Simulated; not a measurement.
# FeKS2O8, PBE +U: a self-consistent calculation at fixed positions

Program: an electronic-structure code (development build), plane waves with its own PAW datasets. The cell is disordered. It was generated, and needn't be a real material.

## Input

Lengths are in Å, energies in eV and positions fractional. Keys for the starting density, mixing and convergence are left out.

```yaml
crystal:
  lattice:
    - [5.702614, -0.176638, -0.199249]
    - [-0.029948, 6.179199, -0.53692]
    - [0.386154, 0.774421, 4.803704]
  atoms:
    - { symbol: Fe, position: [0.222129, 0.081035, 0.794025] }
    - { symbol: K, position: [0.119364, 0.709407, 0.335377] }
    - { symbol: S, position: [0.628708, 0.868292, 0.133937] }
    - { symbol: S, position: [0.870635, 0.460396, 0.865827] }
    - { symbol: O, position: [0.612237, 0.187014, 0.895488] }
    - { symbol: O, position: [0.76089, 0.352913, 0.365691] }
    - { symbol: O, position: [0.602865, 0.082087, 0.526211] }
    - { symbol: O, position: [0.085757, 0.241146, 0.375082] }
    - { symbol: O, position: [0.892173, 0.13808, 0.10018] }
    - { symbol: O, position: [0.390055, 0.150817, 0.229438] }
    - { symbol: O, position: [0.538719, 0.669548, 0.66856] }
    - { symbol: O, position: [0.484292, 0.463293, 0.994259] }
kpoints:
  mp_grid: { grid: [3, 3, 4], shift: [0.0, 0.0, 0.5] }
magnetization:
  spin_polarized: false
scf:
  occupations: { method: fermi_dirac }
  lower_state_search: "off"
hamiltonian:
  pseudopotentials: { kind: paw }
  xc: pbe
  hubbard:
    projectors: all-electron-ortho-atomic
    sites: [{ species: Fe, l: d, u_eff: 1.36 }]
basis:
  ecutwfc: 420
```

## Result

- Free energy: -12324.8774 eV per cell, -1027.0731 eV per atom (its zero depends on the PAW datasets)
- Energy extrapolated to zero smearing: -12324.6893 eV per cell
- Valence electrons: 85
- k-points at the start of the run: 18
- Spin: not polarised

Electrons near each atom are the smooth valence density's integral over a sphere (radii in Å: Fe 1.40, K 1.40, S 1.32, O 0.95). The spheres may overlap, only waves up to 11 Å⁻¹ are summed, and the values aren't ionic charges.

| Atom | Electrons |
|---|---|
| Fe 1 | 14.81 |
| K 2 | 7.84 |
| S 3 | 4.83 |
| S 4 | 4.82 |
| O 5 | 5.29 |
| O 6 | 5.20 |
| O 7 | 5.22 |
| O 8 | 5.26 |
| O 9 | 5.30 |
| O 10 | 5.27 |
| O 11 | 5.22 |
| O 12 | 5.22 |

Eigenvalues of the Hubbard occupation matrices (for one spin):

- Fe 1 3d: 0.29 0.34 0.82 0.92 0.96

Long-wave Fourier components of the smooth valence density, as its integral over the cell times exp(-iG·r), in electrons:

| h k l | d, Å | Re | Im |
|---|---|---|---|
| 0 1 0 | 6.182 | 11.9 | -20.3 |
| 1 0 0 | 5.701 | -6.45 | -2.08 |
| 0 0 1 | 4.864 | 5.05 | 0.09 |
| 1 -1 0 | 4.267 | -1.84 | -8.90 |
| 1 1 0 | 4.118 | 0.28 | -11.4 |
| 0 1 1 | 3.968 | 2.16 | -0.76 |
| 1 0 1 | 3.780 | 1.72 | -6.10 |
| 0 1 -1 | 3.692 | 1.22 | -10.1 |
| 1 0 -1 | 3.625 | -9.19 | 7.93 |
| 1 1 1 | 3.275 | 16.3 | -2.46 |
| 1 -1 -1 | 3.239 | 1.39 | -12.0 |
| 1 -1 1 | 3.177 | 14.4 | 6.84 |
| 0 2 0 | 3.091 | -3.20 | -21.8 |
| 1 1 -1 | 3.026 | -8.45 | 2.72 |

This state isn't known to be the ground state.
